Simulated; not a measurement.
# F2La2Co2, PBE with spin-orbit coupling: a self-consistent calculation at fixed positions

Program: an electronic-structure code (development build), plane waves with its own PAW datasets. The cell is a known structure type with other elements put in, then strained and with its atoms displaced. It was generated, and needn't be a real material.

## Input

Lengths are in Å, energies in eV and positions fractional. Keys for the starting density, mixing and convergence are left out.

```yaml
crystal:
  lattice:
    - [3.855939, 0.030646, 0.002965]
    - [0.030646, 3.802036, 0.01513]
    - [0.005116, 0.026103, 6.610855]
  atoms:
    - { symbol: F, position: [0.744081, 0.224625, 0.996714] }
    - { symbol: F, position: [0.257374, 0.763088, 0.003447] }
    - { symbol: La, position: [0.224665, 0.235643, 0.220225] }
    - { symbol: La, position: [0.763821, 0.723193, 0.774427] }
    - { symbol: Co, position: [0.226146, 0.235303, 0.636555], spin: 3, spin_axis: [0.00077, 0.00395, 0.99999] }
    - { symbol: Co, position: [0.74723, 0.759509, 0.357265], spin: -3, spin_axis: [0.00077, 0.00395, 0.99999] }
kpoints:
  mp_grid: { grid: [5, 5, 3], shift: [0.0, 0.0, 0.5] }
magnetization:
  noncollinear: true
  spin_orbit: true
scf:
  occupations: { method: fermi_dirac }
hamiltonian:
  pseudopotentials: { kind: paw_fr }
  xc: pbe
basis:
  ecutwfc: 420
```

## Result

- Free energy: -24381.7709 eV per cell, -4063.6285 eV per atom (its zero depends on the PAW datasets)
- Energy extrapolated to zero smearing: -24381.6591 eV per cell
- Valence electrons: 70
- k-points at the start of the run: 75
- Spin: spinor wavefunctions
- Total spin moment of the cell: about (-1.2, 1.3, 0.1) μB

Electrons near each atom are the smooth valence density's integral over a sphere (radii in Å: F 0.96, La 1.40, Co 1.39). The spheres may overlap, only waves up to 11 Å⁻¹ are summed, and the values aren't ionic charges. The spin moments are the program's own, under a smooth weight round each atom that overlaps its neighbours', so an atom can show some of a neighbour's spin and they needn't add up to the total.

| Atom | Electrons | Spin moment (x, y, z), μB |
|---|---|---|
| F 1 | 6.78 | 0.01, -0.01, 0.00 |
| F 2 | 6.78 | 0.01, -0.01, 0.00 |
| La 3 | 8.45 | 0.03, -0.04, 0.00 |
| La 4 | 8.42 | 0.04, -0.04, 0.00 |
| Co 5 | 16.54 | -0.68, 0.70, 0.03 |
| Co 6 | 16.53 | -0.69, 0.72, 0.03 |

Long-wave Fourier components of the smooth valence density, as its integral over the cell times exp(-iG·r), in electrons:

| h k l | d, Å | Re | Im |
|---|---|---|---|
| 0 0 1 | 6.611 | -4.21 | -0.35 |
| 1 0 0 | 3.856 | 2.81 | 0.21 |
| 0 1 0 | 3.802 | 3.14 | 0.03 |
| 1 0 1 | 3.333 | 9.30 | 1.50 |
| 1 0 -1 | 3.328 | -12.2 | -1.20 |
| 0 1 1 | 3.307 | 11.4 | -0.64 |
| 0 0 2 | 3.305 | -2.39 | -0.50 |
| 0 1 -1 | 3.284 | -11.3 | 1.15 |
| 1 1 0 | 2.729 | -20.1 | -3.12 |
| 1 -1 0 | 2.686 | 19.9 | 1.45 |
| 1 1 1 | 2.528 | 25.1 | 2.07 |
| 1 1 -1 | 2.517 | 21.1 | 1.21 |
| 1 0 2 | 2.511 | -25.9 | -2.94 |
| 1 0 -2 | 2.508 | 23.2 | 1.00 |

This state isn't known to be the ground state.
